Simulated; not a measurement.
# In12, PBE: a self-consistent calculation at fixed positions

Program: an electronic-structure code (development build), plane waves with its own PAW datasets. The cell is a known structure type with other elements put in, then strained and with its atoms displaced. It was generated, and needn't be a real material.

## Input

Lengths are in Å, energies in eV and positions fractional. Keys for the starting density, mixing and convergence are left out.

```yaml
crystal:
  lattice:
    - [6.447392, 0.131481, -0.008815]
    - [0.131481, 6.752275, -0.06139]
    - [-0.010364, -0.072172, 7.903417]
  atoms:
    - { symbol: In, position: [0.192074, 0.374626, 0.258259] }
    - { symbol: In, position: [0.122099, 0.665466, 0.027996] }
    - { symbol: In, position: [0.803767, 0.644607, 0.753944] }
    - { symbol: In, position: [0.849922, 0.325888, 0.503576] }
    - { symbol: In, position: [0.685506, 0.128632, 0.990889] }
    - { symbol: In, position: [0.616863, 0.835958, 0.277858] }
    - { symbol: In, position: [0.299572, 0.849808, 0.499423] }
    - { symbol: In, position: [0.389252, 0.18578, 0.753673] }
    - { symbol: In, position: [0.096974, 0.081391, 0.971148] }
    - { symbol: In, position: [0.393095, 0.616237, 0.762331] }
    - { symbol: In, position: [0.938009, 0.928839, 0.503231] }
    - { symbol: In, position: [0.590727, 0.412094, 0.256328] }
kpoints:
  mp_grid: { grid: [3, 3, 3], shift: [0.0, 0.5, 0.0] }
magnetization:
  spin_polarized: false
scf:
  occupations: { method: fermi_dirac }
  lower_state_search: "off"
hamiltonian:
  pseudopotentials: { kind: paw }
  xc: pbe
basis:
  ecutwfc: 420
```

## Result

- Free energy: -67168.6095 eV per cell, -5597.3841 eV per atom (its zero depends on the PAW datasets)
- Energy extrapolated to zero smearing: -67168.4926 eV per cell
- Valence electrons: 156
- k-points at the start of the run: 14
- Spin: not polarised

Electrons near each atom are the smooth valence density's integral over a sphere (radii in Å: In 1.40). The spheres may overlap, only waves up to 11 Å⁻¹ are summed, and the values aren't ionic charges.

| Atom | Electrons |
|---|---|
| In 1 | 11.53 |
| In 2 | 11.51 |
| In 3 | 11.48 |
| In 4 | 11.53 |
| In 5 | 11.52 |
| In 6 | 11.48 |
| In 7 | 11.72 |
| In 8 | 11.51 |
| In 9 | 11.53 |
| In 10 | 11.58 |
| In 11 | 11.68 |
| In 12 | 11.60 |

Long-wave Fourier components of the smooth valence density, as its integral over the cell times exp(-iG·r), in electrons:

| h k l | d, Å | Re | Im |
|---|---|---|---|
| 0 0 1 | 7.902 | -2.07 | 1.36 |
| 0 1 0 | 6.747 | 0.87 | 1.87 |
| 1 0 0 | 6.444 | -1.08 | -1.75 |
| 0 1 -1 | 5.178 | 5.91 | -11.9 |
| 0 1 1 | 5.086 | -7.25 | -3.93 |
| 1 0 -1 | 4.999 | -5.13 | -7.52 |
| 1 0 1 | 4.989 | 4.91 | -6.85 |
| 1 1 0 | 4.755 | 10.8 | 2.11 |
| 1 -1 0 | 4.570 | 1.86 | -0.57 |
| 1 1 -1 | 4.101 | -7.17 | 17.8 |
| 1 1 1 | 4.049 | -1.38 | 19.4 |
| 1 -1 1 | 3.975 | 16.0 | 2.92 |
| 0 0 2 | 3.951 | -0.44 | 7.58 |
| 1 -1 -1 | 3.938 | -16.0 | -1.83 |

This state isn't known to be the ground state.
